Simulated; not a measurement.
# Tl4Mo2O7, a composed functional: a self-consistent calculation at fixed positions

Program: an electronic-structure code (development build), plane waves with its own PAW datasets. The cell is a known structure type with other elements put in, at an estimated volume. It was generated, and needn't be a real material.

## Input

Lengths are in Å, energies in eV and positions fractional. Keys for the starting density, mixing and convergence are left out.

```yaml
crystal:
  lattice:
    - [2.967035, 5.139054, 0.0]
    - [-2.967035, 5.139054, 0.0]
    - [0.0, 0.0, 7.726042]
  atoms:
    - { symbol: Tl, position: [0.33333, 0.33334, 0.5837] }
    - { symbol: Tl, position: [0.66667, 0.66666, 0.4163] }
    - { symbol: Tl, position: [0.33333, 0.33334, 0.0826] }
    - { symbol: Tl, position: [0.66667, 0.66666, 0.9174] }
    - { symbol: Mo, position: [0.0, 0.0, 0.2677] }
    - { symbol: Mo, position: [0.0, 0.0, 0.7323] }
    - { symbol: O, position: [0.0, 0.0, 0.5] }
    - { symbol: O, position: [0.1568, 0.6864, 0.7991] }
    - { symbol: O, position: [0.1568, 0.1568, 0.7991] }
    - { symbol: O, position: [0.6864, 0.1568, 0.7991] }
    - { symbol: O, position: [0.8432, 0.3136, 0.2009] }
    - { symbol: O, position: [0.3136, 0.8432, 0.2009] }
    - { symbol: O, position: [0.8432, 0.8432, 0.2009] }
kpoints:
  mp_grid: { grid: [4, 4, 3], shift: [0.0, 0.0, 0.0] }
magnetization:
  spin_polarized: false
scf:
  occupations: { method: fermi_dirac, width: 0.0196 }
  lower_state_search: "off"
hamiltonian:
  pseudopotentials: { kind: paw }
  xc: { exchange: { rpw86: 0.55, pbe: 0.45 }, correlation: lda }
basis:
  ecutwfc: 420
```

## Result

- Free energy: -60441.3088 eV per cell, -4649.3314 eV per atom (its zero depends on the PAW datasets)
- Energy extrapolated to zero smearing: -60441.3065 eV per cell
- Valence electrons: 122
- k-points at the start of the run: 9
- Spin: not polarised

Electrons near each atom are the smooth valence density's integral over a sphere (radii in Å: Tl 1.40, Mo 1.40, O 0.95). The spheres may overlap, only waves up to 11 Å⁻¹ are summed, and the values aren't ionic charges.

| Atom | Electrons |
|---|---|
| Tl 1 | 11.25 |
| Tl 2 | 11.25 |
| Tl 3 | 11.15 |
| Tl 4 | 11.15 |
| Mo 5 | 15.19 |
| Mo 6 | 15.19 |
| O 7 | 5.96 |
| O 8 | 5.85 |
| O 9 | 5.85 |
| O 10 | 5.85 |
| O 11 | 5.85 |
| O 12 | 5.85 |
| O 13 | 5.85 |

Long-wave Fourier components of the smooth valence density, as its integral over the cell times exp(-iG·r), in electrons:

| h k l | d, Å | Re | Im |
|---|---|---|---|
| 0 0 1 | 7.726 | 2.01 | 0.00 |
| 0 1 0 | 5.139 | 14.8 | 0.00 |
| 1 0 0 | 5.139 | 14.8 | 0.00 |
| 1 1 0 | 5.139 | 14.8 | 0.00 |
| 0 1 1 | 4.279 | 2.42 | 0.00 |
| 0 1 -1 | 4.279 | -12.7 | 0.00 |
| 1 0 1 | 4.279 | 2.42 | 0.00 |
| 1 0 -1 | 4.279 | -12.7 | 0.00 |
| 1 1 1 | 4.279 | -12.7 | 0.00 |
| 1 1 -1 | 4.279 | 2.42 | 0.00 |
| 0 0 2 | 3.863 | -20.6 | 0.00 |
| 0 1 2 | 3.088 | -40.7 | 0.00 |
| 0 1 -2 | 3.088 | -5.89 | 0.00 |
| 1 0 2 | 3.088 | -40.7 | 0.00 |

This state isn't known to be the ground state.
